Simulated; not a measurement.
# Cd4As6Ag2, PBE: a self-consistent calculation at fixed positions

Program: an electronic-structure code (development build), plane waves with its own PAW datasets. The cell is a crystal's, with a point defect. It was generated, and needn't be a real material.

## Input

Lengths are in Å, energies in eV and positions fractional. Keys for the starting density, mixing and convergence are left out.

```yaml
crystal:
  lattice:
    - [3.976368, 4.500664, 0.030133]
    - [4.024217, -4.542738, -0.097729]
    - [1.456369, -0.111483, -7.541121]
  atoms:
    - { symbol: Cd, position: [0.36866, 0.094268, 0.695804] }
    - { symbol: As, position: [0.88085, 0.602904, 0.772748] }
    - { symbol: Cd, position: [0.614649, 0.917162, 0.300781] }
    - { symbol: Cd, position: [0.068813, 0.385511, 0.226766] }
    - { symbol: Cd, position: [0.172221, 0.070999, 0.042682] }
    - { symbol: As, position: [0.91525, 0.823534, 0.461001] }
    - { symbol: As, position: [0.825598, 0.905263, 0.961006] }
    - { symbol: As, position: [0.062684, 0.178144, 0.551969] }
    - { symbol: As, position: [0.824938, 0.218093, 0.732173] }
    - { symbol: As, position: [0.228679, 0.776206, 0.28942] }
    - { symbol: Ag, position: [0.376529, 0.661543, 0.737806] }
    - { symbol: Ag, position: [0.618798, 0.40103, 0.263797] }
kpoints:
  mp_grid: { grid: [3, 3, 3], shift: [0.5, 0.0, 0.5] }
magnetization:
  spin_polarized: false
scf:
  occupations: { method: fermi_dirac }
  lower_state_search: "off"
hamiltonian:
  pseudopotentials: { kind: paw }
  xc: pbe
basis:
  ecutwfc: 420
```

## Result

- Free energy: -77327.9135 eV per cell, -6443.9928 eV per atom (its zero depends on the PAW datasets)
- Energy extrapolated to zero smearing: -77327.8224 eV per cell
- Valence electrons: 208
- k-points at the start of the run: 14
- Spin: not polarised

Electrons near each atom are the smooth valence density's integral over a sphere (radii in Å: Cd 1.40, As 1.40, Ag 1.40). The spheres may overlap, only waves up to 11 Å⁻¹ are summed, and the values aren't ionic charges.

| Atom | Electrons |
|---|---|
| Cd 1 | 18.93 |
| As 2 | 14.03 |
| Cd 3 | 18.97 |
| Cd 4 | 18.85 |
| Cd 5 | 19.01 |
| As 6 | 14.36 |
| As 7 | 14.19 |
| As 8 | 14.96 |
| As 9 | 14.85 |
| As 10 | 14.43 |
| Ag 11 | 17.92 |
| Ag 12 | 17.93 |

Long-wave Fourier components of the smooth valence density, as its integral over the cell times exp(-iG·r), in electrons:

| h k l | d, Å | Re | Im |
|---|---|---|---|
| 0 0 1 | 7.526 | -10.4 | -4.88 |
| 0 1 0 | 5.939 | 27.1 | -0.46 |
| 1 0 0 | 5.910 | 21.9 | -3.74 |
| 0 1 1 | 5.097 | 5.11 | 3.66 |
| 1 0 1 | 4.975 | 5.94 | -2.60 |
| 1 -1 0 | 4.520 | 5.08 | 3.86 |
| 1 0 -1 | 4.378 | 1.84 | -2.39 |
| 0 1 -1 | 4.322 | 0.18 | -7.83 |
| 1 -1 -1 | 3.924 | 2.50 | -5.55 |
| 1 1 0 | 3.921 | -5.80 | -19.0 |
| 1 -1 1 | 3.828 | 15.8 | -1.53 |
| 1 1 1 | 3.799 | 6.05 | -0.70 |
| 0 0 2 | 3.763 | -57.1 | -2.53 |
| 0 1 2 | 3.452 | 6.09 | -1.52 |

This state isn't known to be the ground state.
